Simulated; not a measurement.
# CuO2Cr, PBE0: a self-consistent calculation at fixed positions

Program: an electronic-structure code (development build), plane waves with its own PAW datasets. The cell is strained, with displaced atoms. It was generated, and needn't be a real material.

## Input

Lengths are in Å, energies in eV and positions fractional. Keys for the starting density, mixing and convergence are left out.

```yaml
crystal:
  lattice:
    - [3.026104, -0.033019, 0.062547]
    - [-1.541647, 2.663176, -0.017218]
    - [0.138967, -1.733327, 5.738466]
  atoms:
    - { symbol: Cu, position: [0.992345, 0.986003, 0.005424], spin: 1.0 }
    - { symbol: O, position: [0.125203, 0.255588, 0.337355] }
    - { symbol: O, position: [0.908963, 0.789068, 0.672482] }
    - { symbol: Cr, position: [0.459849, 0.965008, 0.481947], spin: 3.0 }
kpoints:
  mp_grid: { grid: [4, 4, 2], shift: [0, 0, 0] }
magnetization:
  spin_polarized: true
scf:
  occupations: { method: fermi_dirac, width: 0.0239 }
hamiltonian:
  pseudopotentials: { kind: paw }
  xc: pbe0
basis:
  ecutwfc: 420
```

## Result

The hybrid ran on the mesh above. Its free energy and density were then corrected to a 7×7×3 mesh, by adding the change that a PBE run showed between the two meshes.

- Free energy: -11137.0411 eV per cell, -2784.2603 eV per atom (its zero depends on the PAW datasets)
- Valence electrons: 45
- k-points at the start of the run: 20
- Spin: collinear
- Total spin moment of the cell: about 3.0 μB

Electrons near each atom are the smooth valence density's integral over a sphere (radii in Å: Cu 1.40, O 0.95, Cr 1.40). The spheres may overlap, only waves up to 11 Å⁻¹ are summed, and the values aren't ionic charges. The spin moments are the program's own, from other spheres that don't overlap.

| Atom | Electrons | Spin moment, μB |
|---|---|---|
| Cu 1 | 18.70 | 0.01 |
| O 2 | 5.85 | 0.01 |
| O 3 | 5.75 | -0.01 |
| Cr 4 | 14.11 | 2.33 |

Long-wave Fourier components of the smooth valence density, as its integral over the cell times exp(-iG·r), in electrons:

| h k l | d, Å | Re | Im |
|---|---|---|---|
| 0 0 1 | 5.744 | -0.19 | -1.75 |
| 0 0 2 | 2.872 | 18.6 | 1.30 |
| 0 1 -1 | 2.611 | 11.7 | 0.04 |
| 1 -1 0 | 2.608 | 10.9 | -0.61 |
| 1 0 0 | 2.587 | 11.7 | -2.14 |
| 1 -1 1 | 2.556 | 23.7 | 0.20 |
| 0 1 0 | 2.538 | 22.2 | 2.82 |
| 1 0 -1 | 2.462 | 22.3 | 2.10 |
| 1 0 1 | 2.268 | 13.0 | 3.79 |
| 0 1 -2 | 2.243 | 13.4 | 2.41 |
| 1 -1 -1 | 2.227 | 13.1 | -1.08 |
| 1 -1 2 | 2.133 | -1.28 | -2.95 |
| 0 1 1 | 2.110 | -0.54 | -0.63 |
| 1 0 -2 | 2.036 | -0.97 | 1.47 |

This state isn't known to be the ground state. A hybrid can settle in a wrong state on a partly filled d or f shell, so these values are doubtful.
